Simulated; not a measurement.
# Nd2Ge6Cr2, PBE: a self-consistent calculation at fixed positions

Program: an electronic-structure code (development build), plane waves with its own PAW datasets. The cell matches entry 4001998 of the Crystallography Open Database, at 1.003 times its volume per atom.

## Input

Lengths are in Å, energies in eV and positions fractional. Keys for the starting density, mixing and convergence are left out.

```yaml
crystal:
  lattice:
    - [6.1320052, 0.0, 0.0]
    - [-3.0660026, 5.31047425, 0.0]
    - [0.0, 0.0, 5.69660721]
  atoms:
    - { symbol: Nd, position: [0.3333, 0.6667, 0.75] }
    - { symbol: Nd, position: [0.6666, 0.3333, 0.25] }
    - { symbol: Ge, position: [0.19322, 0.3864, 0.25] }
    - { symbol: Ge, position: [0.80682, 0.19322, 0.75] }
    - { symbol: Ge, position: [0.6136, 0.80682, 0.25] }
    - { symbol: Ge, position: [0.80678, 0.6136, 0.75] }
    - { symbol: Ge, position: [0.19318, 0.80678, 0.25] }
    - { symbol: Ge, position: [0.3864, 0.19318, 0.75] }
    - { symbol: Cr, position: [0.0, 0.0, 0.0] }
    - { symbol: Cr, position: [0.0, 0.0, 0.5] }
kpoints:
  mp_grid: { grid: [4, 4, 3], shift: [0.0, 0.0, 0.5] }
magnetization:
  spin_polarized: true
scf:
  occupations: { method: cold, width: 0.0131 }
hamiltonian:
  pseudopotentials: { kind: paw }
  xc: pbe
basis:
  ecutwfc: 420
```

## Result

- Free energy: -47191.6521 eV per cell, -4719.1652 eV per atom (its zero depends on the PAW datasets)
- Energy extrapolated to zero smearing: -47191.6522 eV per cell
- Valence electrons: 140
- k-points at the start of the run: 26 (the crystal's symmetry wasn't imposed)
- Spin: collinear
- Total spin moment of the cell: about 3.9 μB

Electrons near each atom are the smooth valence density's integral over a sphere (radii in Å: Nd 1.40, Ge 1.40, Cr 1.40). The spheres may overlap, only waves up to 11 Å⁻¹ are summed, and the values aren't ionic charges. The spin moments are the program's own, from other spheres that don't overlap.

| Atom | Electrons | Spin moment, μB |
|---|---|---|
| Nd 1 | 11.61 | 3.31 |
| Nd 2 | 11.61 | 3.31 |
| Ge 3 | 13.14 | 0.02 |
| Ge 4 | 13.14 | 0.02 |
| Ge 5 | 13.13 | 0.02 |
| Ge 6 | 13.13 | 0.02 |
| Ge 7 | 13.13 | 0.02 |
| Ge 8 | 13.13 | 0.02 |
| Cr 9 | 13.59 | -1.55 |
| Cr 10 | 13.59 | -1.51 |

Long-wave Fourier components of the smooth valence density, as its integral over the cell times exp(-iG·r), in electrons:

| h k l | d, Å | Re | Im |
|---|---|---|---|
| 0 1 0 | 5.311 | 12.3 | -0.01 |
| 1 0 0 | 5.311 | 12.3 | 0.00 |
| 1 -1 0 | 5.311 | 12.3 | 0.01 |
| 0 1 1 | 3.884 | 11.9 | 0.00 |
| 0 1 -1 | 3.884 | -11.9 | 0.00 |
| 1 0 1 | 3.884 | -11.9 | 0.00 |
| 1 0 -1 | 3.884 | 11.9 | 0.00 |
| 1 -1 1 | 3.884 | 11.9 | 0.00 |
| 1 -1 -1 | 3.884 | -11.9 | 0.00 |
| 1 1 0 | 3.066 | 17.7 | 0.01 |
| 1 -2 0 | 3.066 | 17.7 | -0.01 |
| 2 -1 0 | 3.066 | 17.7 | 0.00 |
| 0 0 2 | 2.848 | -50.3 | 0.00 |
| 0 2 0 | 2.655 | -12.9 | 0.00 |

This state isn't known to be the ground state. An open f shell has many self-consistent states, and a run often ends in a higher one.
